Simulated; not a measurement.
# Sr3Sb3Na3, a composed functional: a self-consistent calculation at fixed positions

Program: an electronic-structure code (development build), plane waves with its own PAW datasets. The cell is a known structure type with other elements put in, then strained and with its atoms displaced. It was generated, and needn't be a real material.

## Input

Lengths are in Å, energies in eV and positions fractional. Keys for the starting density, mixing and convergence are left out.

```yaml
crystal:
  lattice:
    - [3.66317, 6.805764, 0.058593]
    - [-4.47144, 7.27242, -0.066237]
    - [0.073106, -0.002585, 4.759215]
  atoms:
    - { symbol: Sr, position: [0.613304, 0.433092, 0.466296] }
    - { symbol: Sr, position: [0.427367, 0.991747, 0.465449] }
    - { symbol: Sr, position: [0.00476, 0.571676, 0.481268] }
    - { symbol: Sb, position: [0.997547, 0.00554, 0.480038] }
    - { symbol: Sb, position: [0.341615, 0.363443, 0.044231] }
    - { symbol: Sb, position: [0.704394, 0.646767, 0.992338] }
    - { symbol: Na, position: [0.222417, 0.794338, 0.972927] }
    - { symbol: Na, position: [0.724415, 0.993457, 0.970474] }
    - { symbol: Na, position: [0.995794, 0.269259, 0.994551] }
kpoints:
  mp_grid: { grid: [3, 3, 4], shift: [0.0, 0.5, 0.0] }
magnetization:
  spin_polarized: false
scf:
  occupations: { method: fermi_dirac }
  lower_state_search: "off"
hamiltonian:
  pseudopotentials: { kind: paw }
  xc: { exchange: { rpw86: 0.89, rpbe: 0.11 }, correlation: lda }
basis:
  ecutwfc: 420
```

## Result

- Free energy: -35154.7316 eV per cell, -3906.0813 eV per atom (its zero depends on the PAW datasets)
- Energy extrapolated to zero smearing: -35154.7310 eV per cell
- Valence electrons: 102
- k-points at the start of the run: 19
- Spin: not polarised

Electrons near each atom are the smooth valence density's integral over a sphere (radii in Å: Sr 1.40, Sb 1.40, Na 1.40). The spheres may overlap, only waves up to 11 Å⁻¹ are summed, and the values aren't ionic charges.

| Atom | Electrons |
|---|---|
| Sr 1 | 8.07 |
| Sr 2 | 8.02 |
| Sr 3 | 8.11 |
| Sb 4 | 13.28 |
| Sb 5 | 13.31 |
| Sb 6 | 13.39 |
| Na 7 | 8.35 |
| Na 8 | 8.35 |
| Na 9 | 8.37 |

Long-wave Fourier components of the smooth valence density, as the integral over the cell of the density times exp(-iG·r), in electrons:

| h k l | d, Å | Re | Im |
|---|---|---|---|
| 0 1 0 | 7.382 | -0.81 | 0.79 |
| 1 1 0 | 7.004 | 0.93 | -1.67 |
| 1 0 0 | 6.684 | 5.35 | 3.53 |
| 0 0 1 | 4.758 | 14.4 | -5.05 |
| 1 2 0 | 4.261 | 19.3 | 1.12 |
| 0 1 -1 | 4.049 | -7.48 | -1.86 |
| 1 -1 0 | 4.046 | 15.4 | -1.05 |
| 0 1 1 | 3.950 | -15.1 | 3.06 |
| 1 1 1 | 3.938 | -8.82 | 2.98 |
| 1 1 -1 | 3.933 | -12.2 | 1.66 |
| 1 0 1 | 3.925 | -11.5 | 2.42 |
| 2 1 0 | 3.858 | 19.6 | -11.2 |
| 1 0 -1 | 3.829 | -5.47 | -1.16 |
| 0 2 0 | 3.691 | 13.2 | 5.96 |

This state isn't known to be the ground state.
